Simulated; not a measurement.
# Ag4Lu, a composed functional: a self-consistent calculation at fixed positions

Program: an electronic-structure code (development build), plane waves with its own PAW datasets. The cell is a known structure type with other elements put in, at an estimated volume, with no exact symmetry. It was generated, and needn't be a real material.

## Input

Lengths are in Å, energies in eV and positions fractional. Keys for the starting density, mixing and convergence are left out.

```yaml
crystal:
  lattice:
    - [-0.01263446, -0.02151032, 4.2807826]
    - [3.46621797, -3.38512074, 2.14750951]
    - [3.48325982, 3.38952713, -2.1677763]
  atoms:
    - { symbol: Ag, position: [0.376859, 0.804623, 0.602259] }
    - { symbol: Ag, position: [0.235231, 0.3851, 0.795733] }
    - { symbol: Ag, position: [0.592554, 0.199891, 0.401515] }
    - { symbol: Ag, position: [0.819297, 0.607514, 0.210149] }
    - { symbol: Lu, position: [0.994331, 0.0105, 0.003437] }
kpoints:
  mp_grid: { grid: [5, 4, 4], shift: [0.5, 0.5, 0.0] }
magnetization:
  spin_polarized: false
scf:
  occupations: { method: fermi_dirac, width: 0.0381 }
  lower_state_search: "off"
hamiltonian:
  pseudopotentials: { kind: paw }
  xc: { exchange: slater, correlation: none }
basis:
  ecutwfc: 420
```

## Result

- Free energy: -43641.1040 eV per cell, -8728.2208 eV per atom (its zero depends on the PAW datasets)
- Energy extrapolated to zero smearing: -43641.0976 eV per cell
- Valence electrons: 101
- k-points at the start of the run: 40
- Spin: not polarised

Electrons near each atom are the smooth valence density's integral over a sphere (radii in Å: Ag 1.40, Lu 1.40). The spheres may overlap, only waves up to 11 Å⁻¹ are summed, and the values aren't ionic charges.

| Atom | Electrons |
|---|---|
| Ag 1 | 18.03 |
| Ag 2 | 18.03 |
| Ag 3 | 18.04 |
| Ag 4 | 18.01 |
| Lu 5 | 22.82 |

Long-wave Fourier components of the smooth valence density, as its integral over the cell times exp(-iG·r), in electrons:

| h k l | d, Å | Re | Im |
|---|---|---|---|
| 0 0 1 | 4.846 | 3.67 | -0.31 |
| 0 1 0 | 4.840 | 6.82 | -2.11 |
| 1 0 -1 | 3.654 | 1.96 | 5.63 |
| 1 1 0 | 3.635 | 5.46 | 3.67 |
| 1 1 -1 | 3.632 | 4.74 | -3.60 |
| 1 0 0 | 3.599 | 4.10 | -2.69 |
| 0 1 1 | 3.475 | 7.25 | -0.98 |
| 0 1 -1 | 3.376 | 3.86 | -1.78 |
| 1 0 -2 | 2.518 | 7.59 | 4.23 |
| 1 -1 -1 | 2.505 | 57.3 | 0.77 |
| 1 2 0 | 2.504 | 57.8 | -2.67 |
| 1 1 1 | 2.494 | 4.89 | 2.38 |
| 1 1 -2 | 2.491 | 57.6 | 0.08 |
| 1 2 -1 | 2.484 | 5.67 | -3.30 |

This state isn't known to be the ground state.
